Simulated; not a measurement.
# N6Ba2YRu, r2SCAN: a self-consistent calculation at fixed positions

Program: an electronic-structure code (development build), plane waves with its own PAW datasets. The cell is a known structure type with other elements put in, then strained and with its atoms displaced. It was generated, and needn't be a real material.

## Input

Lengths are in Å, energies in eV and positions fractional. Keys for the starting density, mixing and convergence are left out.

```yaml
crystal:
  lattice:
    - [0.033708, 4.219016, 4.243789]
    - [4.244337, 0.009139, 4.268358]
    - [4.228649, 4.227897, 0.024828]
  atoms:
    - { symbol: "N", position: [0.74891, 0.236879, 0.272971] }
    - { symbol: "N", position: [0.274552, 0.723767, 0.250166] }
    - { symbol: "N", position: [0.270609, 0.75379, 0.722457] }
    - { symbol: "N", position: [0.76714, 0.25265, 0.704514] }
    - { symbol: "N", position: [0.224439, 0.27847, 0.732458] }
    - { symbol: "N", position: [0.734655, 0.741896, 0.255118] }
    - { symbol: Ba, position: [0.240426, 0.232667, 0.270577] }
    - { symbol: Ba, position: [0.744801, 0.750967, 0.745656] }
    - { symbol: "Y", position: [0.970131, 0.002877, 0.028401] }
    - { symbol: Ru, position: [0.462583, 0.504509, 0.509497] }
kpoints:
  mp_grid: { grid: [4, 4, 4], shift: [0.0, 0.5, 0.5] }
magnetization:
  spin_polarized: false
scf:
  occupations: { method: fermi_dirac, width: 0.0231 }
  lower_state_search: "off"
hamiltonian:
  pseudopotentials: { kind: paw }
  xc: r2scan
basis:
  ecutwfc: 500
```

## Result

- Free energy: -23987.1795 eV per cell, -2398.7180 eV per atom (its zero depends on the PAW datasets)
- Energy extrapolated to zero smearing: -23987.1685 eV per cell
- Valence electrons: 77
- k-points at the start of the run: 32
- Spin: not polarised

Electrons near each atom are the smooth valence density's integral over a sphere (radii in Å: N 1.02, Ba 1.40, Y 1.40, Ru 1.40). The spheres may overlap, only waves up to 11 Å⁻¹ are summed, and the values aren't ionic charges.

| Atom | Electrons |
|---|---|
| N 1 | 4.74 |
| N 2 | 4.78 |
| N 3 | 4.68 |
| N 4 | 4.63 |
| N 5 | 4.71 |
| N 6 | 4.68 |
| Ba 7 | 7.41 |
| Ba 8 | 7.40 |
| Y 9 | 9.57 |
| Ru 10 | 15.62 |

Long-wave Fourier components of the smooth valence density, as its integral over the cell times exp(-iG·r), in electrons:

| h k l | d, Å | Re | Im |
|---|---|---|---|
| 1 1 1 | 4.907 | -5.62 | -2.00 |
| 0 1 0 | 4.893 | -5.33 | 0.25 |
| 0 0 1 | 4.869 | -9.09 | -0.89 |
| 1 0 0 | 4.855 | -4.86 | -1.31 |
| 1 1 0 | 4.243 | 16.1 | 1.32 |
| 0 1 1 | 4.219 | 16.1 | -1.26 |
| 1 0 1 | 4.219 | 16.3 | 3.10 |
| 1 2 1 | 3.010 | 14.7 | 2.39 |
| 2 1 1 | 2.992 | 14.1 | 3.32 |
| 0 1 -1 | 2.992 | 14.7 | 3.09 |
| 1 1 2 | 2.990 | 14.9 | -0.71 |
| 1 -1 0 | 2.977 | 14.2 | 6.81 |
| 1 0 -1 | 2.975 | 13.6 | 3.38 |
| 2 2 1 | 2.565 | -1.92 | -2.12 |

This state isn't known to be the ground state.
